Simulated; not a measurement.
# O3LaV, PBE0: a self-consistent calculation at fixed positions

Program: an electronic-structure code (development build), plane waves with its own PAW datasets. The cell matches entry 4124856 of the Crystallography Open Database, at 1.033 times its volume per atom.

## Input

Lengths are in Å, energies in eV and positions fractional. Keys for the starting density, mixing and convergence are left out.

```yaml
crystal:
  lattice:
    - [3.95201284, 0.0, 0.0]
    - [0.0, 3.95201284, 0.0]
    - [0.0, 0.0, 3.95201284]
  atoms:
    - { symbol: O, position: [0.5, 0.5, 0.0] }
    - { symbol: O, position: [0.0, 0.5, 0.5] }
    - { symbol: O, position: [0.5, 0.0, 0.5] }
    - { symbol: La, position: [0.0, 0.0, 0.0] }
    - { symbol: V, position: [0.5, 0.5, 0.5], spin: 2.0 }
kpoints:
  mp_grid: { grid: [5, 5, 5], shift: [0, 0, 0] }
magnetization:
  spin_polarized: true
scf:
  occupations: { method: fermi_dirac, width: 0.0515 }
hamiltonian:
  pseudopotentials: { kind: paw }
  xc: pbe0
basis:
  ecutwfc: 420
```

## Result

- Free energy: -10874.5946 eV per cell, -2174.9189 eV per atom (its zero depends on the PAW datasets)
- Energy extrapolated to zero smearing: -10874.5946 eV per cell
- Valence electrons: 42
- k-points at the start of the run: 10
- Spin: collinear
- Total spin moment of the cell: about 2.0 μB

Electrons near each atom are the smooth valence density's integral over a sphere (radii in Å: O 0.95, La 1.40, V 1.40). The spheres may overlap, only waves up to 11 Å⁻¹ are summed, and the values aren't ionic charges. The spin moments are the program's own, from other spheres that don't overlap.

| Atom | Electrons | Spin moment, μB |
|---|---|---|
| O 1 | 5.77 | 0.02 |
| O 2 | 5.77 | 0.02 |
| O 3 | 5.77 | 0.02 |
| La 4 | 7.98 | 0.01 |
| V 5 | 13.11 | 1.49 |

Long-wave Fourier components of the smooth valence density, as the integral over the cell of the density times exp(-iG·r), in electrons:

| h k l | d, Å | Re | Im |
|---|---|---|---|
| 0 0 1 | 3.952 | -9.15 | 0.00 |
| 0 1 0 | 3.952 | -9.15 | 0.00 |
| 1 0 0 | 3.952 | -9.15 | 0.00 |
| 0 1 1 | 2.795 | 7.03 | 0.00 |
| 0 1 -1 | 2.795 | 6.92 | 0.00 |
| 1 0 1 | 2.795 | 6.92 | 0.00 |
| 1 0 -1 | 2.795 | 7.03 | 0.00 |
| 1 1 0 | 2.795 | 6.92 | 0.00 |
| 1 -1 0 | 2.795 | 7.03 | 0.00 |
| 1 1 1 | 2.282 | 6.44 | 0.00 |
| 1 1 -1 | 2.282 | 6.44 | 0.00 |
| 1 -1 1 | 2.282 | 6.44 | 0.00 |
| 1 -1 -1 | 2.282 | 6.36 | 0.00 |
| 0 0 2 | 1.976 | 15.9 | 0.00 |

This state isn't known to be the ground state. A hybrid can settle in a wrong state on a partly filled d or f shell, so these values are doubtful.
